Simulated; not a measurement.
# Cl4Nb2S4, r2SCAN: a self-consistent calculation at fixed positions

Program: an electronic-structure code (development build), plane waves with its own PAW datasets. The cell is strained, with displaced atoms. It was generated, and needn't be a real material.

## Input

Lengths are in Å, energies in eV and positions fractional. Keys for the starting density, mixing and convergence are left out.

```yaml
crystal:
  lattice:
    - [6.292521, -0.05005, -0.002995]
    - [3.19047, -5.555264, -0.00118]
    - [2.413643, -0.018816, -6.217529]
  atoms:
    - { symbol: Cl, position: [0.402792, 0.591004, 0.233321] }
    - { symbol: Cl, position: [0.007821, 0.569102, 0.75939] }
    - { symbol: Cl, position: [0.574099, 0.396427, 0.785184] }
    - { symbol: Cl, position: [0.022891, 0.40939, 0.237414] }
    - { symbol: Nb, position: [0.107595, 0.761114, 0.997624] }
    - { symbol: Nb, position: [0.850357, 0.259119, 0.99341] }
    - { symbol: S, position: [0.837618, 0.025145, 0.309852] }
    - { symbol: S, position: [0.15091, 0.003899, 0.681395] }
    - { symbol: S, position: [0.665492, 0.997964, 0.14549] }
    - { symbol: S, position: [0.346606, 0.021912, 0.855566] }
kpoints:
  mp_grid: { grid: [4, 3, 3], shift: [0.0, 0.5, 0.5] }
magnetization:
  spin_polarized: false
scf:
  occupations: { method: fermi_dirac }
  lower_state_search: "off"
hamiltonian:
  pseudopotentials: { kind: paw }
  xc: r2scan
basis:
  ecutwfc: 500
```

## Result

- Free energy: -17095.8121 eV per cell, -1709.5812 eV per atom (its zero depends on the PAW datasets)
- Energy extrapolated to zero smearing: -17095.8121 eV per cell
- Valence electrons: 78
- k-points at the start of the run: 19
- Spin: not polarised

Electrons near each atom are the smooth valence density's integral over a sphere (radii in Å: Cl 1.28, Nb 1.40, S 1.32). The spheres may overlap, only waves up to 11 Å⁻¹ are summed, and the values aren't ionic charges.

| Atom | Electrons |
|---|---|
| Cl 1 | 6.26 |
| Cl 2 | 6.25 |
| Cl 3 | 6.33 |
| Cl 4 | 6.22 |
| Nb 5 | 11.51 |
| Nb 6 | 11.60 |
| S 7 | 5.84 |
| S 8 | 5.62 |
| S 9 | 5.92 |
| S 10 | 5.46 |

Long-wave Fourier components of the smooth valence density, as the integral over the cell of the density times exp(-iG·r), in electrons:

| h k l | d, Å | Re | Im |
|---|---|---|---|
| 0 0 1 | 6.216 | 26.5 | 0.35 |
| 0 1 0 | 5.530 | -0.81 | -2.48 |
| 1 1 0 | 5.213 | 15.7 | 2.73 |
| 1 0 0 | 5.149 | 15.5 | 0.41 |
| 1 1 1 | 4.834 | 16.5 | 1.18 |
| 1 0 1 | 4.783 | 14.0 | 2.17 |
| 0 1 -1 | 4.132 | -0.82 | -0.44 |
| 0 1 1 | 4.131 | 1.27 | -0.65 |
| 1 1 -1 | 3.481 | 3.92 | 1.80 |
| 1 0 -1 | 3.461 | 2.44 | 1.58 |
| 1 1 2 | 3.154 | 9.32 | 0.74 |
| 1 2 0 | 3.142 | -10.6 | -0.71 |
| 1 0 2 | 3.139 | 6.79 | 1.41 |
| 2 1 1 | 3.124 | 6.32 | 3.95 |

This state isn't known to be the ground state.
